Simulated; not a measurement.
# Al2O2Cl2, a composed functional: a self-consistent calculation at fixed positions

Program: an electronic-structure code (development build), plane waves with its own PAW datasets. The cell is strained, with displaced atoms. It was generated, and needn't be a real material.

## Input

Lengths are in Å, energies in eV and positions fractional. Keys for the starting density, mixing and convergence are left out.

```yaml
crystal:
  lattice:
    - [3.729333, -0.101997, 0.040681]
    - [-0.101716, 3.683056, -0.025508]
    - [0.086195, -0.054196, 7.674917]
  atoms:
    - { symbol: Al, position: [0.001948, 0.496803, 0.062414] }
    - { symbol: Al, position: [0.500205, 0.013791, 0.925951] }
    - { symbol: O, position: [0.007976, 0.009416, 0.947032] }
    - { symbol: O, position: [0.508737, 0.483454, 0.066265] }
    - { symbol: Cl, position: [0.01566, 0.992359, 0.295795] }
    - { symbol: Cl, position: [0.519553, 0.503345, 0.694968] }
kpoints:
  mp_grid: { grid: [5, 5, 3], shift: [0.5, 0.5, 0.5] }
magnetization:
  spin_polarized: false
scf:
  occupations: { method: fermi_dirac, width: 0.144 }
  lower_state_search: "off"
hamiltonian:
  pseudopotentials: { kind: paw }
  xc:
    exchange: { pbe: { weight: 1.0, kappa: 0.841, mu: 0.1795 } }
    correlation: lda
basis:
  ecutwfc: 420
```

## Result

- Free energy: -4419.8062 eV per cell, -736.6344 eV per atom (its zero depends on the PAW datasets)
- Energy extrapolated to zero smearing: -4419.8062 eV per cell
- Valence electrons: 32
- k-points at the start of the run: 38
- Spin: not polarised

Electrons near each atom are the smooth valence density's integral over a sphere (radii in Å: Al 1.40, O 0.95, Cl 1.28). The spheres may overlap, only waves up to 11 Å⁻¹ are summed, and the values aren't ionic charges.

| Atom | Electrons |
|---|---|
| Al 1 | 2.88 |
| Al 2 | 2.75 |
| O 3 | 5.87 |
| O 4 | 5.83 |
| Cl 5 | 6.24 |
| Cl 6 | 6.21 |

Long-wave Fourier components of the smooth valence density, as its integral over the cell times exp(-iG·r), in electrons:

| h k l | d, Å | Re | Im |
|---|---|---|---|
| 0 0 1 | 7.673 | 10.6 | -0.49 |
| 0 0 2 | 3.837 | 0.98 | -0.94 |
| 1 0 0 | 3.724 | 0.03 | 0.12 |
| 0 1 0 | 3.679 | 0.03 | -0.61 |
| 1 0 1 | 3.379 | -0.31 | -4.74 |
| 0 1 -1 | 3.334 | 0.32 | 2.84 |
| 1 0 -1 | 3.322 | 1.01 | 4.51 |
| 0 1 1 | 3.300 | 0.37 | -4.59 |
| 1 0 2 | 2.702 | 0.97 | 8.59 |
| 1 -1 0 | 2.692 | 14.0 | -1.42 |
| 0 1 -2 | 2.673 | 0.45 | -10.1 |
| 1 0 -2 | 2.644 | -0.35 | -8.49 |
| 0 1 2 | 2.638 | 0.08 | 8.53 |
| 1 -1 1 | 2.560 | 5.35 | -0.71 |

This state isn't known to be the ground state.
